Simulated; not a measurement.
# Pd2HgSe4, PBEsol: a self-consistent calculation at fixed positions

Program: an electronic-structure code (development build), plane waves with its own PAW datasets. The cell is a known structure type with other elements put in, then strained and with its atoms displaced. It was generated, and needn't be a real material.

## Input

Lengths are in Å, energies in eV and positions fractional. Keys for the starting density, mixing and convergence are left out.

```yaml
crystal:
  lattice:
    - [-0.00317, 5.337323, 0.0185]
    - [5.539102, -0.00317, 0.082989]
    - [2.689891, 2.649672, -5.225487]
  atoms:
    - { symbol: Pd, position: [0.767273, 0.275517, 0.476009] }
    - { symbol: Hg, position: [0.99014, 0.015058, 0.029479] }
    - { symbol: Se, position: [0.42105, 0.441705, 0.680374] }
    - { symbol: Se, position: [0.568554, 0.128827, 0.297912] }
    - { symbol: Se, position: [0.889889, 0.884054, 0.704964] }
    - { symbol: Se, position: [0.185451, 0.572997, 0.28032] }
    - { symbol: Pd, position: [0.471648, 0.451961, 0.014272] }
kpoints:
  mp_grid: { grid: [4, 4, 4], shift: [0.5, 0.5, 0.0] }
magnetization:
  spin_polarized: false
scf:
  occupations: { method: fermi_dirac }
  lower_state_search: "off"
hamiltonian:
  pseudopotentials: { kind: paw }
  xc: pbesol
basis:
  ecutwfc: 420
```

## Result

- Free energy: -49176.5440 eV per cell, -7025.2206 eV per atom (its zero depends on the PAW datasets)
- Energy extrapolated to zero smearing: -49176.4670 eV per cell
- Valence electrons: 120
- k-points at the start of the run: 32
- Spin: not polarised

Electrons near each atom are the smooth valence density's integral over a sphere (radii in Å: Pd 1.40, Hg 1.40, Se 1.40). The spheres may overlap, only waves up to 11 Å⁻¹ are summed, and the values aren't ionic charges.

| Atom | Electrons |
|---|---|
| Pd 1 | 17.86 |
| Hg 2 | 18.63 |
| Se 3 | 15.27 |
| Se 4 | 15.47 |
| Se 5 | 14.97 |
| Se 6 | 15.41 |
| Pd 7 | 17.84 |

Long-wave Fourier components of the smooth valence density, as its integral over the cell times exp(-iG·r), in electrons:

| h k l | d, Å | Re | Im |
|---|---|---|---|
| 0 0 1 | 5.274 | 0.24 | -7.73 |
| 0 1 0 | 4.964 | -5.71 | -20.6 |
| 0 1 1 | 4.844 | -4.43 | 9.85 |
| 1 0 0 | 4.775 | -5.15 | 8.61 |
| 1 0 1 | 4.749 | -2.53 | -11.5 |
| 1 -1 0 | 3.845 | 18.2 | 4.53 |
| 1 1 1 | 3.840 | 13.6 | 2.63 |
| 1 1 0 | 3.143 | 41.0 | 43.1 |
| 1 -1 1 | 3.131 | 35.5 | 37.7 |
| 1 -1 -1 | 3.084 | 30.3 | -36.3 |
| 1 1 2 | 3.067 | 33.4 | -42.5 |
| 0 1 -1 | 3.009 | 13.1 | 7.68 |
| 1 0 -1 | 2.946 | 9.06 | -14.8 |
| 0 1 2 | 2.929 | 7.19 | -15.6 |

This state isn't known to be the ground state.
